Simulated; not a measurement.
# Sb2V6, PBE: a self-consistent calculation at fixed positions

Program: an electronic-structure code (development build), plane waves with its own PAW datasets. The cell is a known structure type with other elements put in, then strained and with its atoms displaced. It was generated, and needn't be a real material.

## Input

Lengths are in Å, energies in eV and positions fractional. Keys for the starting density, mixing and convergence are left out.

```yaml
crystal:
  lattice:
    - [5.221342, 0.162281, 0.01265]
    - [0.162281, 5.282877, -0.116528]
    - [0.01265, -0.116528, 5.40789]
  atoms:
    - { symbol: Sb, position: [0.007506, 0.002423, 0.012479] }
    - { symbol: Sb, position: [0.509153, 0.500364, 0.518942] }
    - { symbol: V, position: [0.247431, 0.98709, 0.482745] }
    - { symbol: V, position: [0.494779, 0.749427, 0.988637] }
    - { symbol: V, position: [0.799535, 0.011883, 0.484552] }
    - { symbol: V, position: [0.487752, 0.255114, 0.059947] }
    - { symbol: V, position: [0.024967, 0.479511, 0.742689] }
    - { symbol: V, position: [0.979673, 0.506717, 0.282311] }
kpoints:
  mp_grid: { grid: [4, 4, 4], shift: [0.5, 0.0, 0.0] }
magnetization:
  spin_polarized: false
scf:
  occupations: { method: fermi_dirac }
  lower_state_search: "off"
hamiltonian:
  pseudopotentials: { kind: paw }
  xc: pbe
basis:
  ecutwfc: 420
```

## Result

- Free energy: -30442.0369 eV per cell, -3805.2546 eV per atom (its zero depends on the PAW datasets)
- Energy extrapolated to zero smearing: -30441.8963 eV per cell
- Valence electrons: 108
- k-points at the start of the run: 32
- Spin: not polarised

Electrons near each atom are the smooth valence density's integral over a sphere (radii in Å: Sb 1.40, V 1.40). The spheres may overlap, only waves up to 11 Å⁻¹ are summed, and the values aren't ionic charges.

| Atom | Electrons |
|---|---|
| Sb 1 | 13.21 |
| Sb 2 | 13.24 |
| V 3 | 12.07 |
| V 4 | 11.94 |
| V 5 | 12.08 |
| V 6 | 11.96 |
| V 7 | 11.96 |
| V 8 | 12.00 |

Long-wave Fourier components of the smooth valence density, as its integral over the cell times exp(-iG·r), in electrons:

| h k l | d, Å | Re | Im |
|---|---|---|---|
| 0 0 1 | 5.404 | -3.43 | -4.91 |
| 0 1 0 | 5.271 | -0.36 | -1.04 |
| 1 0 0 | 5.214 | 3.42 | -1.95 |
| 0 1 -1 | 3.859 | 6.46 | 4.53 |
| 1 1 0 | 3.827 | 6.23 | -2.54 |
| 1 0 1 | 3.765 | -1.14 | -1.19 |
| 1 0 -1 | 3.740 | -5.54 | -2.47 |
| 0 1 1 | 3.693 | 1.09 | -3.64 |
| 1 -1 0 | 3.597 | 4.39 | -0.03 |
| 1 1 -1 | 3.164 | -4.68 | 0.18 |
| 1 1 1 | 3.084 | 0.73 | 0.05 |
| 1 -1 1 | 3.043 | -6.30 | 1.15 |
| 1 -1 -1 | 2.948 | 8.58 | 1.26 |
| 0 0 2 | 2.702 | 29.5 | -1.83 |

This state isn't known to be the ground state.
